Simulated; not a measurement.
# LuTiF3, BLYP: a self-consistent calculation at fixed positions

Program: an electronic-structure code (development build), plane waves with its own PAW datasets. The cell is a known structure type with other elements put in, at an estimated volume. It was generated, and needn't be a real material.

## Input

Lengths are in Å, energies in eV and positions fractional. Keys for the starting density, mixing and convergence are left out.

```yaml
crystal:
  lattice:
    - [3.92274871, 0.0, 0.0]
    - [0.0, 3.92274871, 0.0]
    - [0.0, 0.0, 3.92274871]
  atoms:
    - { symbol: Lu, position: [0.0, 0.0, 0.0] }
    - { symbol: Ti, position: [0.5, 0.5, 0.5] }
    - { symbol: F, position: [0.0, 0.5, 0.5] }
    - { symbol: F, position: [0.5, 0.0, 0.5] }
    - { symbol: F, position: [0.5, 0.5, 0.0] }
kpoints:
  mp_grid: { grid: [5, 5, 5], shift: [0.0, 0.0, 0.0] }
magnetization:
  spin_polarized: false
scf:
  occupations: { method: fermi_dirac }
  lower_state_search: "off"
hamiltonian:
  pseudopotentials: { kind: paw }
  xc: blyp
basis:
  ecutwfc: 420
```

## Result

- Free energy: -19694.7708 eV per cell, -3938.9542 eV per atom (its zero depends on the PAW datasets)
- Energy extrapolated to zero smearing: -19694.6631 eV per cell
- Valence electrons: 58
- k-points at the start of the run: 10
- Spin: not polarised

Electrons near each atom are the smooth valence density's integral over a sphere (radii in Å: Lu 1.40, Ti 1.40, F 0.96). The spheres may overlap, only waves up to 11 Å⁻¹ are summed, and the values aren't ionic charges.

| Atom | Electrons |
|---|---|
| Lu 1 | 22.88 |
| Ti 2 | 12.06 |
| F 3 | 6.80 |
| F 4 | 6.80 |
| F 5 | 6.80 |

Long-wave Fourier components of the smooth valence density, as its integral over the cell times exp(-iG·r), in electrons:

| h k l | d, Å | Re | Im |
|---|---|---|---|
| 0 0 1 | 3.923 | 4.79 | 0.00 |
| 0 1 0 | 3.923 | 4.79 | 0.00 |
| 1 0 0 | 3.923 | 4.79 | 0.00 |
| 0 1 1 | 2.774 | 18.1 | 0.00 |
| 0 1 -1 | 2.774 | 18.1 | 0.00 |
| 1 0 1 | 2.774 | 18.1 | 0.00 |
| 1 0 -1 | 2.774 | 18.1 | 0.00 |
| 1 1 0 | 2.774 | 18.1 | 0.00 |
| 1 -1 0 | 2.774 | 18.1 | 0.00 |
| 1 1 1 | 2.265 | 21.8 | 0.00 |
| 1 1 -1 | 2.265 | 21.8 | 0.00 |
| 1 -1 1 | 2.265 | 21.8 | 0.00 |
| 1 -1 -1 | 2.265 | 21.8 | 0.00 |
| 0 0 2 | 1.961 | 28.9 | 0.00 |

This state isn't known to be the ground state.
